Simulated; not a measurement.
# Na2N4Rh2, r2SCAN with spin-orbit coupling: a self-consistent calculation at fixed positions

Program: an electronic-structure code (development build), plane waves with its own PAW datasets. The cell is a known structure type with other elements put in, at an estimated volume. It was generated, and needn't be a real material.

## Input

Lengths are in Å, energies in eV and positions fractional. Keys for the starting density, mixing and convergence are left out.

```yaml
crystal:
  lattice:
    - [1.5629, 2.707025, 0.0]
    - [4.6887, -2.707025, 0.0]
    - [0.0, -1.80468, 5.223794]
  atoms:
    - { symbol: Na, position: [0.0, 0.0, 0.0] }
    - { symbol: Na, position: [0.5, 0.5, 0.0] }
    - { symbol: "N", position: [0.351, 0.883, 0.702] }
    - { symbol: "N", position: [0.851, 0.383, 0.702] }
    - { symbol: "N", position: [0.149, 0.617, 0.298] }
    - { symbol: "N", position: [0.649, 0.117, 0.298] }
    - { symbol: Rh, position: [0.25, 0.25, 0.5], spin: 1, spin_axis: [0.0, -0.32654, 0.94518] }
    - { symbol: Rh, position: [0.75, 0.75, 0.5], spin: 1, spin_axis: [0.0, -0.32654, 0.94518] }
kpoints:
  mp_grid: { grid: [6, 4, 4], shift: [0.5, 0.0, 0.0] }
magnetization:
  noncollinear: true
  spin_orbit: true
scf:
  occupations: { method: fermi_dirac, width: 0.1322 }
hamiltonian:
  pseudopotentials: { kind: paw_fr }
  xc: r2scan
basis:
  ecutwfc: 500
```

## Result

- Free energy: -17330.2970 eV per cell, -2166.2871 eV per atom (its zero depends on the PAW datasets)
- Energy extrapolated to zero smearing: -17330.1209 eV per cell
- Valence electrons: 72
- k-points at the start of the run: 48
- Spin: spinor wavefunctions
- Total spin moment of the cell: about (0.0, 0.0, 0.1) μB

Electrons near each atom are the smooth valence density's integral over a sphere (radii in Å: Na 1.40, N 1.02, Rh 1.40). The spheres may overlap, only waves up to 11 Å⁻¹ are summed, and the values aren't ionic charges. The spin moments are the program's own, under a smooth weight round each atom that overlaps its neighbours', so an atom can show some of a neighbour's spin and they needn't add up to the total.

| Atom | Electrons | Spin moment (x, y, z), μB |
|---|---|---|
| Na 1 | 8.58 | 0.00, 0.00, 0.00 |
| Na 2 | 8.58 | 0.00, 0.00, 0.00 |
| N 3 | 4.79 | 0.00, -0.01, 0.01 |
| N 4 | 4.79 | 0.00, -0.01, 0.01 |
| N 5 | 4.79 | 0.00, -0.01, 0.01 |
| N 6 | 4.79 | 0.00, -0.01, 0.01 |
| Rh 7 | 16.61 | 0.00, -0.01, 0.02 |
| Rh 8 | 16.61 | 0.00, -0.01, 0.02 |

Long-wave Fourier components of the smooth valence density, as its integral over the cell times exp(-iG·r), in electrons:

| h k l | d, Å | Re | Im |
|---|---|---|---|
| 0 0 1 | 5.224 | -17.9 | 0.00 |
| 1 -1 -1 | 2.667 | -5.16 | 0.00 |
| 0 2 0 | 2.667 | -5.17 | 0.00 |
| 1 1 0 | 2.667 | -5.16 | 0.00 |
| 0 0 2 | 2.612 | 21.2 | 0.00 |
| 1 -1 0 | 2.559 | 19.2 | 0.00 |
| 0 2 1 | 2.559 | 19.2 | 0.00 |
| 1 1 -1 | 2.559 | 19.2 | 0.00 |
| 1 -1 -2 | 2.227 | 35.9 | 0.00 |
| 0 2 -1 | 2.227 | 35.9 | 0.00 |
| 1 1 1 | 2.227 | 35.9 | 0.00 |
| 1 -1 1 | 2.049 | 1.01 | 0.00 |
| 0 2 2 | 2.049 | 1.00 | 0.00 |
| 1 1 -2 | 2.049 | 1.01 | 0.00 |

This state isn't known to be the ground state.
